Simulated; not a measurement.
# Rh5PMnGa, PBE: a self-consistent calculation at fixed positions

Program: an electronic-structure code (development build), plane waves with its own PAW datasets. The cell is a crystal's, with a point defect. It was generated, and needn't be a real material.

## Input

Lengths are in Å, energies in eV and positions fractional. Keys for the starting density, mixing and convergence are left out.

```yaml
crystal:
  lattice:
    - [3.863514, -0.006908, 0.061602]
    - [-0.006908, 3.807662, -0.015521]
    - [0.111141, -0.028003, 7.008181]
  atoms:
    - { symbol: Rh, position: [0.964557, 0.504681, 0.28233] }
    - { symbol: Rh, position: [0.488248, 0.004696, 0.286526] }
    - { symbol: Rh, position: [0.002832, 0.482404, 0.722771] }
    - { symbol: Rh, position: [0.502297, 0.013268, 0.732767] }
    - { symbol: Rh, position: [0.016383, 0.001958, 0.994025] }
    - { symbol: P, position: [0.982095, 0.992373, 0.506419] }
    - { symbol: Mn, position: [0.512413, 0.522868, 0.004618] }
    - { symbol: Ga, position: [0.561112, 0.518778, 0.475302] }
kpoints:
  mp_grid: { grid: [5, 5, 3], shift: [0.0, 0.0, 0.5] }
magnetization:
  spin_polarized: false
scf:
  occupations: { method: fermi_dirac }
  lower_state_search: "off"
hamiltonian:
  pseudopotentials: { kind: paw }
  xc: pbe
basis:
  ecutwfc: 420
```

## Result

- Free energy: -40451.1904 eV per cell, -5056.3988 eV per atom (its zero depends on the PAW datasets)
- Energy extrapolated to zero smearing: -40451.0174 eV per cell
- Valence electrons: 118
- k-points at the start of the run: 38
- Spin: not polarised

Electrons near each atom are the smooth valence density's integral over a sphere (radii in Å: Rh 1.40, P 1.39, Mn 1.40, Ga 1.40). The spheres may overlap, only waves up to 11 Å⁻¹ are summed, and the values aren't ionic charges.

| Atom | Electrons |
|---|---|
| Rh 1 | 16.91 |
| Rh 2 | 16.73 |
| Rh 3 | 16.61 |
| Rh 4 | 16.61 |
| Rh 5 | 16.34 |
| P 6 | 5.32 |
| Mn 7 | 14.53 |
| Ga 8 | 13.52 |

Long-wave Fourier components of the smooth valence density, as its integral over the cell times exp(-iG·r), in electrons:

| h k l | d, Å | Re | Im |
|---|---|---|---|
| 0 0 1 | 7.005 | 2.50 | -1.11 |
| 1 0 0 | 3.862 | -6.32 | 5.64 |
| 0 1 0 | 3.808 | -6.54 | 0.42 |
| 0 0 2 | 3.503 | -9.93 | 6.57 |
| 1 0 1 | 3.429 | 9.30 | -2.19 |
| 0 1 -1 | 3.357 | 5.94 | -1.97 |
| 1 0 -1 | 3.338 | 4.48 | -6.76 |
| 0 1 1 | 3.334 | 10.8 | 3.07 |
| 1 -1 0 | 2.716 | -9.66 | -5.34 |
| 1 1 0 | 2.707 | -10.8 | -9.49 |
| 1 0 2 | 2.637 | -7.33 | -1.32 |
| 0 1 -2 | 2.588 | -6.07 | 3.79 |
| 0 1 2 | 2.568 | -7.52 | 4.05 |
| 1 -1 1 | 2.557 | 11.8 | 0.86 |

This state isn't known to be the ground state.
